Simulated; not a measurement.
# O2Br2Bi2, revPBE with spin-orbit coupling: a self-consistent calculation at fixed positions

Program: an electronic-structure code (development build), plane waves with its own PAW datasets. The cell is a known structure type with other elements put in, at an estimated volume, with no exact symmetry. It was generated, and needn't be a real material.

## Input

Lengths are in Å, energies in eV and positions fractional. Keys for the starting density, mixing and convergence are left out.

```yaml
crystal:
  lattice:
    - [3.9300498, 0.00370449, 0.02115644]
    - [0.00370449, 3.94157854, -0.01665329]
    - [0.04363933, -0.03435021, 8.1844668]
  atoms:
    - { symbol: O, position: [0.001547, 0.984197, 0.00623] }
    - { symbol: O, position: [0.51133, 0.514807, 0.997888] }
    - { symbol: Br, position: [0.005361, 0.490268, 0.649888] }
    - { symbol: Br, position: [0.486109, 0.002986, 0.359366] }
    - { symbol: Bi, position: [0.015979, 0.492302, 0.144555] }
    - { symbol: Bi, position: [0.499744, 0.985467, 0.851887] }
kpoints:
  mp_grid: { grid: [5, 5, 3], shift: [0.0, 0.0, 0.0] }
magnetization:
  noncollinear: true
  spin_orbit: true
scf:
  occupations: { method: fermi_dirac }
hamiltonian:
  pseudopotentials: { kind: paw_fr }
  xc: revpbe
basis:
  ecutwfc: 420
```

## Result

- Free energy: -31612.7674 eV per cell, -5268.7946 eV per atom (its zero depends on the PAW datasets)
- Energy extrapolated to zero smearing: -31612.7673 eV per cell
- Valence electrons: 56
- k-points at the start of the run: 38
- Spin: spinor wavefunctions, with every site's spin moment under 0.01 μB

Electrons near each atom are the smooth valence density's integral over a sphere (radii in Å: O 0.95, Br 1.40, Bi 1.40). The spheres may overlap, only waves up to 11 Å⁻¹ are summed, and the values aren't ionic charges.

| Atom | Electrons |
|---|---|
| O 1 | 5.67 |
| O 2 | 5.68 |
| Br 3 | 6.06 |
| Br 4 | 6.05 |
| Bi 5 | 12.68 |
| Bi 6 | 12.66 |

Long-wave Fourier components of the smooth valence density, as its integral over the cell times exp(-iG·r), in electrons:

| h k l | d, Å | Re | Im |
|---|---|---|---|
| 0 0 1 | 8.184 | 20.1 | 0.24 |
| 0 0 2 | 4.092 | 2.61 | -0.23 |
| 0 1 0 | 3.942 | -0.02 | 1.06 |
| 1 0 0 | 3.930 | -0.03 | -1.19 |
| 0 1 -1 | 3.563 | 0.49 | -6.96 |
| 1 0 1 | 3.558 | -0.56 | -8.81 |
| 0 1 1 | 3.539 | -1.23 | 9.61 |
| 1 0 -1 | 3.528 | 1.18 | 8.81 |
| 0 1 -2 | 2.851 | 1.02 | -18.0 |
| 1 0 2 | 2.850 | -0.55 | -19.2 |
| 0 1 2 | 2.827 | -1.08 | 19.4 |
| 1 0 -2 | 2.819 | 0.60 | 20.0 |
| 1 1 0 | 2.786 | -10.8 | -0.84 |
| 1 -1 0 | 2.780 | -10.7 | 1.30 |

This state isn't known to be the ground state.
